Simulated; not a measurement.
# Cu2O6C2H4, a composed functional: a self-consistent calculation at fixed positions

Program: an electronic-structure code (development build), plane waves with its own PAW datasets. The cell is strained, with displaced atoms. It was generated, and needn't be a real material.

## Input

Lengths are in Å, energies in eV and positions fractional. Keys for the starting density, mixing and convergence are left out.

```yaml
crystal:
  lattice:
    - [3.216442, 9.4e-05, -0.001607]
    - [0.000172, 5.872543, 0.003146]
    - [-1.467259, 0.003714, 7.004856]
  atoms:
    - { symbol: Cu, position: [0.512854, 0.499864, 0.508604] }
    - { symbol: Cu, position: [0.48815, 0.001169, 0.499807] }
    - { symbol: O, position: [0.112872, 0.742617, 0.449622] }
    - { symbol: O, position: [0.902758, 0.247806, 0.557178] }
    - { symbol: O, position: [0.425001, 0.434846, 0.233822] }
    - { symbol: O, position: [0.580233, 0.945528, 0.765729] }
    - { symbol: O, position: [0.568002, 0.55727, 0.766551] }
    - { symbol: O, position: [0.420524, 0.070751, 0.237591] }
    - { symbol: C, position: [0.398535, 0.241002, 0.154804] }
    - { symbol: C, position: [0.57681, 0.755346, 0.844693] }
    - { symbol: H, position: [0.390845, 0.250198, 0.001643] }
    - { symbol: H, position: [0.580935, 0.737603, 0.994967] }
    - { symbol: H, position: [0.057638, 0.752526, 0.312096] }
    - { symbol: H, position: [0.962371, 0.240106, 0.677412] }
kpoints:
  mp_grid: { grid: [6, 3, 3], shift: [0.0, 0.0, 0.5] }
magnetization:
  spin_polarized: false
scf:
  occupations: { method: cold, width: 0.0245 }
  lower_state_search: "off"
hamiltonian:
  pseudopotentials: { kind: paw }
  xc:
    exchange: { pbe: { weight: 1.0, kappa: 0.878, mu: 0.1279 } }
    correlation: pbe
basis:
  ecutwfc: 420
```

## Result

- Free energy: -17080.9772 eV per cell, -1220.0698 eV per atom (its zero depends on the PAW datasets)
- Energy extrapolated to zero smearing: -17080.9769 eV per cell
- Valence electrons: 86
- k-points at the start of the run: 28
- Spin: not polarised

Electrons near each atom are the smooth valence density's integral over a sphere (radii in Å: Cu 1.40, O 0.95, C 1.06, H 0.66). The spheres may overlap, only waves up to 11 Å⁻¹ are summed, and the values aren't ionic charges.

| Atom | Electrons |
|---|---|
| Cu 1 | 19.33 |
| Cu 2 | 19.31 |
| O 3 | 5.84 |
| O 4 | 5.95 |
| O 5 | 5.95 |
| O 6 | 5.98 |
| O 7 | 5.93 |
| O 8 | 6.16 |
| C 9 | 6.05 |
| C 10 | 5.51 |
| H 11 | 0.86 |
| H 12 | 0.88 |
| H 13 | 1.06 |
| H 14 | 1.45 |

Long-wave Fourier components of the smooth valence density, as its integral over the cell times exp(-iG·r), in electrons:

| h k l | d, Å | Re | Im |
|---|---|---|---|
| 0 0 1 | 7.004 | -39.3 | 1.15 |
| 0 1 0 | 5.872 | 0.01 | -0.96 |
| 0 1 1 | 4.503 | -7.95 | -0.63 |
| 0 1 -1 | 4.498 | 8.02 | 0.79 |
| 0 0 2 | 3.502 | 18.4 | -1.78 |
| 1 0 0 | 3.148 | -42.3 | -0.89 |
| 1 0 -1 | 3.121 | 29.6 | 0.75 |
| 0 1 2 | 3.009 | -11.8 | 2.20 |
| 0 1 -2 | 3.006 | 11.5 | -0.86 |
| 0 2 0 | 2.936 | 26.1 | -1.26 |
| 1 1 0 | 2.775 | -0.28 | -1.74 |
| 1 -1 0 | 2.774 | 0.26 | -1.94 |
| 1 -1 -1 | 2.756 | 18.9 | 1.57 |
| 1 1 -1 | 2.756 | -17.8 | 0.63 |

This state isn't known to be the ground state.
